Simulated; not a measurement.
# S8Pd2As2Na2, PBEsol: a self-consistent calculation at fixed positions

Program: an electronic-structure code (development build), plane waves with its own PAW datasets. The cell is a known structure type with other elements put in, at an estimated volume. It was generated, and needn't be a real material.

## Input

Lengths are in Å, energies in eV and positions fractional. Keys for the starting density, mixing and convergence are left out.

```yaml
crystal:
  lattice:
    - [0.0, 7.35016129, 0.0]
    - [7.35016129, 0.0, 0.0]
    - [3.67508064, 3.67508064, -6.15118618]
  atoms:
    - { symbol: S, position: [0.29176, 0.491, 0.71724] }
    - { symbol: S, position: [0.491, 0.991, 0.71724] }
    - { symbol: S, position: [0.991, 0.79176, 0.71724] }
    - { symbol: S, position: [0.79176, 0.29176, 0.71724] }
    - { symbol: S, position: [0.20824, 0.70824, 0.28276] }
    - { symbol: S, position: [0.009, 0.20824, 0.28276] }
    - { symbol: S, position: [0.509, 0.009, 0.28276] }
    - { symbol: S, position: [0.70824, 0.509, 0.28276] }
    - { symbol: Pd, position: [0.0, 0.5, 0.0] }
    - { symbol: Pd, position: [0.5, 0.0, 0.0] }
    - { symbol: As, position: [0.25, 0.75, 0.5] }
    - { symbol: As, position: [0.75, 0.25, 0.5] }
    - { symbol: Na, position: [0.25, 0.25, 0.5] }
    - { symbol: Na, position: [0.75, 0.75, 0.5] }
kpoints:
  mp_grid: { grid: [3, 3, 3], shift: [0.0, 0.0, 0.5] }
magnetization:
  spin_polarized: false
scf:
  occupations: { method: fermi_dirac }
  lower_state_search: "off"
hamiltonian:
  pseudopotentials: { kind: paw }
  xc: pbesol
total_charge: -2
basis:
  ecutwfc: 420
```

## Result

- Free energy: -33461.2301 eV per cell, -2390.0879 eV per atom (its zero depends on the PAW datasets)
- Energy extrapolated to zero smearing: -33461.1485 eV per cell
- Valence electrons: 134
- k-points at the start of the run: 6
- Spin: not polarised

Electrons near each atom are the smooth valence density's integral over a sphere (radii in Å: S 1.32, Pd 1.40, As 1.40, Na 1.40). The spheres may overlap, only waves up to 11 Å⁻¹ are summed, and the values aren't ionic charges.

| Atom | Electrons |
|---|---|
| S 1 | 5.62 |
| S 2 | 5.62 |
| S 3 | 5.62 |
| S 4 | 5.62 |
| S 5 | 5.62 |
| S 6 | 5.62 |
| S 7 | 5.62 |
| S 8 | 5.62 |
| Pd 9 | 17.65 |
| Pd 10 | 17.65 |
| As 11 | 15.34 |
| As 12 | 15.34 |
| Na 13 | 8.23 |
| Na 14 | 8.23 |

Long-wave Fourier components of the smooth valence density, as its integral over the cell times exp(-iG·r), in electrons:

| h k l | d, Å | Re | Im |
|---|---|---|---|
| 0 0 1 | 6.151 | -18.8 | 0.00 |
| 1 1 1 | 5.197 | -53.3 | 0.00 |
| 1 -1 0 | 5.197 | -53.3 | 0.00 |
| 1 1 0 | 3.970 | -17.3 | 0.00 |
| 1 1 2 | 3.970 | -17.3 | 0.00 |
| 1 -1 1 | 3.970 | -17.3 | 0.00 |
| 1 -1 -1 | 3.970 | -17.3 | 0.00 |
| 0 2 1 | 3.675 | 54.4 | 0.00 |
| 2 0 1 | 3.675 | 54.4 | 0.00 |
| 1 2 2 | 3.176 | 11.1 | 0.00 |
| 2 1 2 | 3.176 | -11.1 | 0.00 |
| 1 2 1 | 3.176 | 11.1 | 0.00 |
| 1 -2 -1 | 3.176 | -11.1 | 0.00 |
| 2 1 1 | 3.176 | -11.1 | 0.00 |

This state isn't known to be the ground state.
